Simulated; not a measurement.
# Yb2Ni2Al4, r2SCAN: a self-consistent calculation at fixed positions

Program: an electronic-structure code (development build), plane waves with its own PAW datasets. The cell is strained, with displaced atoms. It was generated, and needn't be a real material.

## Input

Lengths are in Å, energies in eV and positions fractional. Keys for the starting density, mixing and convergence are left out.

```yaml
crystal:
  lattice:
    - [3.920711, 0.016793, -0.018783]
    - [1.939804, -4.931815, -0.059185]
    - [0.031726, -0.068721, -6.886337]
  atoms:
    - { symbol: Yb, position: [0.41832, 0.128774, 0.764097] }
    - { symbol: Yb, position: [0.544714, 0.83894, 0.223776] }
    - { symbol: Ni, position: [0.66739, 0.581129, 0.788354] }
    - { symbol: Ni, position: [0.216703, 0.466791, 0.247718] }
    - { symbol: Al, position: [0.160087, 0.72581, 0.9276] }
    - { symbol: Al, position: [0.849197, 0.236178, 0.43481] }
    - { symbol: Al, position: [0.817214, 0.303979, 0.043418] }
    - { symbol: Al, position: [0.11812, 0.73811, 0.547757] }
kpoints:
  mp_grid: { grid: [5, 4, 3], shift: [0.0, 0.0, 0.0] }
magnetization:
  spin_polarized: false
scf:
  occupations: { method: tetrahedron }
  lower_state_search: standard
hamiltonian:
  pseudopotentials: { kind: paw }
  xc: r2scan
basis:
  ecutwfc: 500
```

## Result

- Free energy: -41466.6541 eV per cell, -5183.3318 eV per atom (its zero depends on the PAW datasets)
- Valence electrons: 96
- k-points at the start of the run: 31
- Spin: not polarised

Electrons near each atom are the smooth valence density's integral over a sphere (radii in Å: Yb 1.40, Ni 1.38, Al 1.40). The spheres may overlap, only waves up to 11 Å⁻¹ are summed, and the values aren't ionic charges.

| Atom | Electrons |
|---|---|
| Yb 1 | 22.21 |
| Yb 2 | 22.22 |
| Ni 3 | 18.09 |
| Ni 4 | 17.89 |
| Al 5 | 2.68 |
| Al 6 | 2.14 |
| Al 7 | 2.45 |
| Al 8 | 2.23 |

Long-wave Fourier components of the smooth valence density, as its integral over the cell times exp(-iG·r), in electrons:

| h k l | d, Å | Re | Im |
|---|---|---|---|
| 0 0 1 | 6.885 | 9.86 | -0.12 |
| 0 1 0 | 4.939 | -5.81 | 7.20 |
| 0 1 1 | 4.052 | 16.3 | 8.24 |
| 0 1 -1 | 3.976 | -18.6 | -1.98 |
| 1 0 0 | 3.655 | -35.4 | -5.35 |
| 1 1 0 | 3.633 | -33.8 | -7.91 |
| 0 0 2 | 3.442 | -59.1 | 4.15 |
| 1 1 1 | 3.235 | 6.27 | -2.77 |
| 1 0 1 | 3.230 | -17.9 | -5.56 |
| 1 0 -1 | 3.226 | 6.01 | 11.2 |
| 1 1 -1 | 3.192 | -13.3 | -7.07 |
| 0 1 2 | 2.851 | 7.64 | -10.3 |
| 0 1 -2 | 2.798 | 1.11 | 1.36 |
| 1 -1 0 | 2.532 | 2.47 | 5.86 |

This state isn't known to be the ground state.
